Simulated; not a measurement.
# LiY, PBE: a self-consistent calculation at fixed positions

Program: an electronic-structure code (development build), plane waves with its own PAW datasets. The system is an isolated atom, molecule or cluster in a periodic box.

## Input

Lengths are in Å, energies in eV and positions fractional. Keys for the starting density, mixing and convergence are left out.

```yaml
crystal:
  lattice:
    - [9.856701, 0.0, 0.0]
    - [0.0, 9.856701, 0.0]
    - [0.0, 0.0, 9.856701]
  atoms:
    - { symbol: Li, position: [0.5, 0.5, 0.36866569], spin: 1.0 }
    - { symbol: "Y", position: [0.5, 0.5, 0.63133431], spin: 1.0 }
kpoints:
  mp_grid: { grid: [1, 1, 1], shift: [0.0, 0.0, 0.0] }
magnetization:
  spin_polarized: true
scf:
  occupations: { method: fermi_dirac, width: 0.0421 }
hamiltonian:
  pseudopotentials: { kind: paw }
  xc: pbe
basis:
  ecutwfc: 420
```

## Result

- Free energy: -4048.0580 eV per cell, -2024.0290 eV per atom (its zero depends on the PAW datasets)
- Energy extrapolated to zero smearing: -4048.0572 eV per cell
- Valence electrons: 14
- k-points at the start of the run: 1
- Spin: collinear
- Total spin moment of the cell: about 2.0 μB

Electrons near each atom are the smooth valence density's integral over a sphere (radii in Å: Li 1.40, Y 1.40). The spheres may overlap, only waves up to 11 Å⁻¹ are summed, and the values aren't ionic charges. The spin moments are the program's own, from other spheres that don't overlap.

| Atom | Electrons | Spin moment, μB |
|---|---|---|
| Li 1 | 2.41 | 0.15 |
| Y 2 | 8.85 | 0.60 |

Long-wave Fourier components of the smooth valence density, as its integral over the cell times exp(-iG·r), in electrons:

| h k l | d, Å | Re | Im |
|---|---|---|---|
| 0 0 1 | 9.857 | -8.92 | 5.29 |
| 0 1 0 | 9.857 | -12.7 | 0.00 |
| 1 0 0 | 9.857 | -12.7 | 0.00 |
| 0 1 1 | 6.970 | 8.15 | -4.88 |
| 0 1 -1 | 6.970 | 8.15 | 4.88 |
| 1 0 1 | 6.970 | 8.15 | -4.88 |
| 1 0 -1 | 6.970 | 8.15 | 4.88 |
| 1 1 0 | 6.970 | 11.7 | 0.00 |
| 1 -1 0 | 6.970 | 11.7 | 0.00 |
| 1 1 1 | 5.691 | -7.52 | 4.53 |
| 1 1 -1 | 5.691 | -7.52 | -4.53 |
| 1 -1 1 | 5.691 | -7.52 | 4.53 |
| 1 -1 -1 | 5.691 | -7.52 | -4.53 |
| 0 0 2 | 4.928 | -0.13 | -5.22 |

This state isn't known to be the ground state.
